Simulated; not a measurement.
# Se2, PBE: a self-consistent calculation at fixed positions

Program: an electronic-structure code (development build), plane waves with its own PAW datasets. The system is an isolated atom, molecule or cluster in a periodic box.

## Input

Lengths are in Å, energies in eV and positions fractional. Keys for the starting density, mixing and convergence are left out.

```yaml
crystal:
  lattice:
    - [10.061092, 0.0, 0.0]
    - [0.0, 5.90441, 0.0]
    - [0.0, 0.0, 9.155408]
  atoms:
    - { symbol: Se, position: [0.011212, 0.369423, 0.989867] }
    - { symbol: Se, position: [0.063278, 0.317267, 0.24323] }
kpoints:
  mp_grid: { grid: [1, 1, 1], shift: [0.0, 0.0, 0.0] }
magnetization:
  spin_polarized: false
scf:
  occupations: { method: fermi_dirac }
  lower_state_search: "off"
hamiltonian:
  pseudopotentials: { kind: paw }
  xc: pbe
basis:
  ecutwfc: 420
```

## Result

- Free energy: -10936.2841 eV per cell, -5468.1421 eV per atom (its zero depends on the PAW datasets)
- Energy extrapolated to zero smearing: -10936.1458 eV per cell
- Valence electrons: 32
- k-points at the start of the run: 1
- Spin: not polarised

Electrons near each atom are the smooth valence density's integral over a sphere (radii in Å: Se 1.40). The spheres may overlap, only waves up to 11 Å⁻¹ are summed, and the values aren't ionic charges.

| Atom | Electrons |
|---|---|
| Se 1 | 14.67 |
| Se 2 | 14.67 |

Long-wave Fourier components of the smooth valence density, as its integral over the cell times exp(-iG·r), in electrons:

| h k l | d, Å | Re | Im |
|---|---|---|---|
| 1 0 0 | 10.061 | 29.4 | -7.01 |
| 0 0 1 | 9.155 | 15.9 | -14.3 |
| 1 0 1 | 6.771 | 9.58 | -13.9 |
| 1 0 -1 | 6.771 | 20.7 | 11.3 |
| 0 1 0 | 5.904 | -15.5 | -23.3 |
| 1 1 0 | 5.092 | -20.0 | -18.6 |
| 1 -1 0 | 5.092 | -8.93 | 24.3 |
| 2 0 0 | 5.030 | 23.0 | -11.6 |
| 0 1 1 | 4.962 | -21.2 | -5.47 |
| 0 1 -1 | 4.962 | 2.28 | -15.5 |
| 0 0 2 | 4.578 | -0.05 | 0.45 |
| 1 1 1 | 4.450 | -18.4 | -0.33 |
| 1 1 -1 | 4.450 | -1.62 | -18.3 |
| 1 -1 1 | 4.450 | 4.24 | 10.6 |

This state isn't known to be the ground state.
